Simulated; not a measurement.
# Fe2C2O6, r2SCAN: a self-consistent calculation at fixed positions

Program: an electronic-structure code (development build), plane waves with its own PAW datasets. The cell is disordered. It was generated, and needn't be a real material.

## Input

Lengths are in Å, energies in eV and positions fractional. Keys for the starting density, mixing and convergence are left out.

```yaml
crystal:
  lattice:
    - [4.624927, 0.349192, 1.213315]
    - [-0.063371, 4.633753, 0.499425]
    - [0.914317, -0.158095, 4.586614]
  atoms:
    - { symbol: Fe, position: [0.908908, 0.075472, 0.14001] }
    - { symbol: Fe, position: [0.526316, 0.834473, 0.923458] }
    - { symbol: C, position: [0.986569, 0.082654, 0.601757] }
    - { symbol: C, position: [0.104092, 0.711986, 0.753361] }
    - { symbol: O, position: [0.470944, 0.445231, 0.279291] }
    - { symbol: O, position: [0.635221, 0.305999, 0.618609] }
    - { symbol: O, position: [0.233763, 0.321163, 0.691327] }
    - { symbol: O, position: [0.411579, 0.97619, 0.499512] }
    - { symbol: O, position: [0.814695, 0.640773, 0.426408] }
    - { symbol: O, position: [0.167081, 0.484805, 0.100365] }
kpoints:
  mp_grid: { grid: [4, 4, 4], shift: [0.0, 0.5, 0.0] }
magnetization:
  spin_polarized: false
scf:
  occupations: { method: fermi_dirac, width: 0.1378 }
  lower_state_search: "off"
hamiltonian:
  pseudopotentials: { kind: paw }
  xc: r2scan
basis:
  ecutwfc: 500
```

## Result

- Free energy: -12849.6506 eV per cell, -1284.9651 eV per atom (its zero depends on the PAW datasets)
- Energy extrapolated to zero smearing: -12849.2860 eV per cell
- Valence electrons: 76
- k-points at the start of the run: 32
- Spin: not polarised

Electrons near each atom are the smooth valence density's integral over a sphere (radii in Å: Fe 1.40, C 1.06, O 0.95). The spheres may overlap, only waves up to 11 Å⁻¹ are summed, and the values aren't ionic charges.

| Atom | Electrons |
|---|---|
| Fe 1 | 15.24 |
| Fe 2 | 15.06 |
| C 3 | 3.32 |
| C 4 | 3.21 |
| O 5 | 5.34 |
| O 6 | 5.41 |
| O 7 | 5.42 |
| O 8 | 5.45 |
| O 9 | 5.34 |
| O 10 | 5.35 |

Long-wave Fourier components of the smooth valence density, as its integral over the cell times exp(-iG·r), in electrons:

| h k l | d, Å | Re | Im |
|---|---|---|---|
| 0 1 0 | 4.641 | 8.58 | -0.02 |
| 1 0 0 | 4.310 | -4.37 | 3.39 |
| 0 0 1 | 4.213 | 5.88 | -1.70 |
| 1 0 1 | 3.993 | 7.51 | -9.26 |
| 1 1 0 | 3.262 | 0.80 | -1.83 |
| 0 1 1 | 3.175 | 3.44 | 7.64 |
| 1 1 1 | 3.174 | 6.88 | -13.3 |
| 0 1 -1 | 3.067 | 11.2 | 6.43 |
| 1 -1 0 | 3.064 | 4.00 | 16.5 |
| 1 -1 1 | 2.899 | 2.48 | 15.7 |
| 1 0 -1 | 2.519 | -3.80 | 8.79 |
| 2 0 1 | 2.379 | 22.8 | -5.02 |
| 1 0 2 | 2.329 | -7.31 | -13.5 |
| 0 2 0 | 2.320 | 4.26 | 4.11 |

This state isn't known to be the ground state.
